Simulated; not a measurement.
# CeInAu2, a composed functional: a self-consistent calculation at fixed positions

Program: an electronic-structure code (development build), plane waves with its own PAW datasets. The cell is a known structure type with other elements put in, then strained and with its atoms displaced. It was generated, and needn't be a real material.

## Input

Lengths are in Å, energies in eV and positions fractional. Keys for the starting density, mixing and convergence are left out.

```yaml
crystal:
  lattice:
    - [1.9e-05, 3.630062, 3.629211]
    - [3.626845, 0.001529, 3.6277]
    - [3.62752, 3.629227, 0.000854]
  atoms:
    - { symbol: Ce, position: [0.492175, 0.532861, 0.489714] }
    - { symbol: In, position: [0.026255, 0.948272, 0.016516] }
    - { symbol: Au, position: [0.251655, 0.257979, 0.229964] }
    - { symbol: Au, position: [0.711559, 0.770372, 0.701281] }
kpoints:
  mp_grid: { grid: [4, 4, 4], shift: [0.0, 0.0, 0.0] }
magnetization:
  spin_polarized: false
scf:
  occupations: { method: fermi_dirac, width: 0.066 }
  lower_state_search: standard
hamiltonian:
  pseudopotentials: { kind: paw }
  xc: { exchange: r2scan, correlation: pbesol }
basis:
  ecutwfc: 500
```

## Result

- Free energy: -38577.7370 eV per cell, -9644.4342 eV per atom (its zero depends on the PAW datasets)
- Energy extrapolated to zero smearing: -38577.6914 eV per cell
- Valence electrons: 63
- k-points at the start of the run: 36
- Spin: not polarised

Electrons near each atom are the smooth valence density's integral over a sphere (radii in Å: Ce 1.40, In 1.40, Au 1.40). The spheres may overlap, only waves up to 11 Å⁻¹ are summed, and the values aren't ionic charges.

| Atom | Electrons |
|---|---|
| Ce 1 | 9.28 |
| In 2 | 11.41 |
| Au 3 | 17.87 |
| Au 4 | 17.90 |

Long-wave Fourier components of the smooth valence density, as its integral over the cell times exp(-iG·r), in electrons:

| h k l | d, Å | Re | Im |
|---|---|---|---|
| 1 1 1 | 4.190 | 7.64 | 2.47 |
| 1 0 0 | 4.190 | -1.21 | -2.35 |
| 0 0 1 | 4.189 | -0.04 | -2.01 |
| 0 1 0 | 4.188 | 3.37 | 4.40 |
| 1 0 1 | 3.629 | -10.8 | -10.3 |
| 1 1 0 | 3.628 | -12.6 | -0.29 |
| 0 1 1 | 3.627 | -12.5 | -2.40 |
| 2 1 1 | 2.567 | 27.6 | 5.90 |
| 1 1 2 | 2.566 | 27.0 | 8.20 |
| 1 0 -1 | 2.565 | 29.7 | -2.46 |
| 1 -1 0 | 2.565 | 28.2 | 1.82 |
| 1 2 1 | 2.565 | 28.7 | 4.50 |
| 0 1 -1 | 2.565 | 28.0 | -4.18 |
| 2 1 2 | 2.189 | -2.10 | -4.58 |

This state isn't known to be the ground state.
